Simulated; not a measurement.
# O4IPrBi2, PBE: a self-consistent calculation at fixed positions

Program: an electronic-structure code (development build), plane waves with its own PAW datasets. The cell is strained, with displaced atoms. It was generated, and needn't be a real material.

## Input

Lengths are in Å, energies in eV and positions fractional. Keys for the starting density, mixing and convergence are left out.

```yaml
crystal:
  lattice:
    - [4.078855, 0.132456, 0.140603]
    - [0.132456, 4.083287, -0.013061]
    - [0.340756, -0.031655, 9.777641]
  atoms:
    - { symbol: O, position: [0.53344, 0.006178, 0.84547] }
    - { symbol: O, position: [0.01118, 0.504506, 0.824598] }
    - { symbol: O, position: [0.511242, 0.004324, 0.165488] }
    - { symbol: O, position: [0.018668, 0.481341, 0.160117] }
    - { symbol: I, position: [0.953861, 0.011729, 0.477431] }
    - { symbol: Pr, position: [0.998873, 0.046639, 0.991459] }
    - { symbol: Bi, position: [0.461231, 0.465894, 0.73919] }
    - { symbol: Bi, position: [0.560581, 0.54194, 0.253283] }
kpoints:
  mp_grid: { grid: [5, 5, 2], shift: [0.0, 0.0, 0.5] }
magnetization:
  spin_polarized: false
scf:
  occupations: { method: fermi_dirac }
  lower_state_search: "off"
hamiltonian:
  pseudopotentials: { kind: paw }
  xc: pbe
basis:
  ecutwfc: 420
```

## Result

- Free energy: -41512.9740 eV per cell, -5189.1218 eV per atom (its zero depends on the PAW datasets)
- Energy extrapolated to zero smearing: -41512.7176 eV per cell
- Valence electrons: 84
- k-points at the start of the run: 25
- Spin: not polarised

Electrons near each atom are the smooth valence density's integral over a sphere (radii in Å: O 0.95, I 1.40, Pr 1.40, Bi 1.40). The spheres may overlap, only waves up to 11 Å⁻¹ are summed, and the values aren't ionic charges.

| Atom | Electrons |
|---|---|
| O 1 | 5.64 |
| O 2 | 5.72 |
| O 3 | 5.66 |
| O 4 | 5.68 |
| I 5 | 15.10 |
| Pr 6 | 10.32 |
| Bi 7 | 12.87 |
| Bi 8 | 12.87 |

Long-wave Fourier components of the smooth valence density, as the integral over the cell of the density times exp(-iG·r), in electrons:

| h k l | d, Å | Re | Im |
|---|---|---|---|
| 0 0 1 | 9.760 | 6.61 | -1.66 |
| 0 0 2 | 4.880 | -10.5 | 3.51 |
| 0 1 0 | 4.077 | 0.59 | -3.54 |
| 1 0 0 | 4.065 | 0.88 | 5.48 |
| 1 0 1 | 3.849 | 2.03 | -4.11 |
| 0 1 -1 | 3.775 | -7.33 | 0.26 |
| 0 1 1 | 3.749 | 0.39 | -3.46 |
| 1 0 -1 | 3.663 | -8.89 | -1.91 |
| 0 0 3 | 3.253 | -20.2 | -3.69 |
| 1 0 2 | 3.236 | 29.1 | 5.48 |
| 0 1 -2 | 3.144 | 32.9 | -7.58 |
| 0 1 2 | 3.114 | 31.7 | 2.39 |
| 1 0 -2 | 3.022 | 31.1 | -1.75 |
| 1 1 0 | 2.977 | 10.5 | 1.35 |

This state isn't known to be the ground state. Spin polarisation was switched off, and a magnetic state may lie much lower.
